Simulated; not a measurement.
# Be2Os6, a composed functional: a self-consistent calculation at fixed positions

Program: an electronic-structure code (development build), plane waves with its own PAW datasets. The cell is a known structure type with other elements put in, at an estimated volume. It was generated, and needn't be a real material.

## Input

Lengths are in Å, energies in eV and positions fractional. Keys for the starting density, mixing and convergence are left out.

```yaml
crystal:
  lattice:
    - [3.11797457, 0.0, 0.0]
    - [1.55898728, -9.23457952, 0.0]
    - [0.0, 0.0, -3.12711004]
  atoms:
    - { symbol: Be, position: [0.16959, 0.66082, 0.75] }
    - { symbol: Be, position: [0.83041, 0.33918, 0.25] }
    - { symbol: Os, position: [0.29533, 0.40934, 0.75] }
    - { symbol: Os, position: [0.70467, 0.59066, 0.25] }
    - { symbol: Os, position: [0.429, 0.142, 0.25] }
    - { symbol: Os, position: [0.571, 0.858, 0.75] }
    - { symbol: Os, position: [0.07094, 0.85812, 0.25] }
    - { symbol: Os, position: [0.92906, 0.14188, 0.75] }
kpoints:
  mp_grid: { grid: [6, 2, 6], shift: [0.0, 0.5, 0.5] }
magnetization:
  spin_polarized: false
scf:
  occupations: { method: fermi_dirac }
  lower_state_search: "off"
hamiltonian:
  pseudopotentials: { kind: paw }
  xc: { exchange: { rpw86: 0.35, rpbe: 0.65 }, correlation: lda }
basis:
  ecutwfc: 420
```

## Result

- Free energy: -69222.6053 eV per cell, -8652.8257 eV per atom (its zero depends on the PAW datasets)
- Energy extrapolated to zero smearing: -69222.4631 eV per cell
- Valence electrons: 100
- k-points at the start of the run: 18
- Spin: not polarised

Electrons near each atom are the smooth valence density's integral over a sphere (radii in Å: Be 1.31, Os 1.40). The spheres may overlap, only waves up to 11 Å⁻¹ are summed, and the values aren't ionic charges.

| Atom | Electrons |
|---|---|
| Be 1 | 3.30 |
| Be 2 | 3.30 |
| Os 3 | 15.16 |
| Os 4 | 15.16 |
| Os 5 | 16.50 |
| Os 6 | 16.50 |
| Os 7 | 16.51 |
| Os 8 | 16.51 |

Long-wave Fourier components of the smooth valence density, as its integral over the cell times exp(-iG·r), in electrons:

| h k l | d, Å | Re | Im |
|---|---|---|---|
| 0 1 0 | 9.235 | 10.5 | 0.00 |
| 0 2 0 | 4.617 | -1.20 | 0.00 |
| 0 3 0 | 3.078 | -29.6 | 0.00 |
| 1 0 0 | 3.075 | -4.52 | 0.00 |
| 1 1 0 | 3.075 | -4.52 | 0.00 |
| 0 1 1 | 2.962 | 8.60 | 0.00 |
| 0 1 -1 | 2.962 | -8.60 | 0.00 |
| 1 2 0 | 2.782 | 11.6 | 0.00 |
| 1 -1 0 | 2.782 | 11.6 | 0.00 |
| 0 2 1 | 2.589 | -13.2 | 0.00 |
| 0 2 -1 | 2.589 | 13.2 | 0.00 |
| 1 3 0 | 2.383 | -13.2 | 0.00 |
| 1 -2 0 | 2.383 | -13.1 | 0.00 |
| 0 4 0 | 2.309 | -33.0 | 0.00 |

This state isn't known to be the ground state.
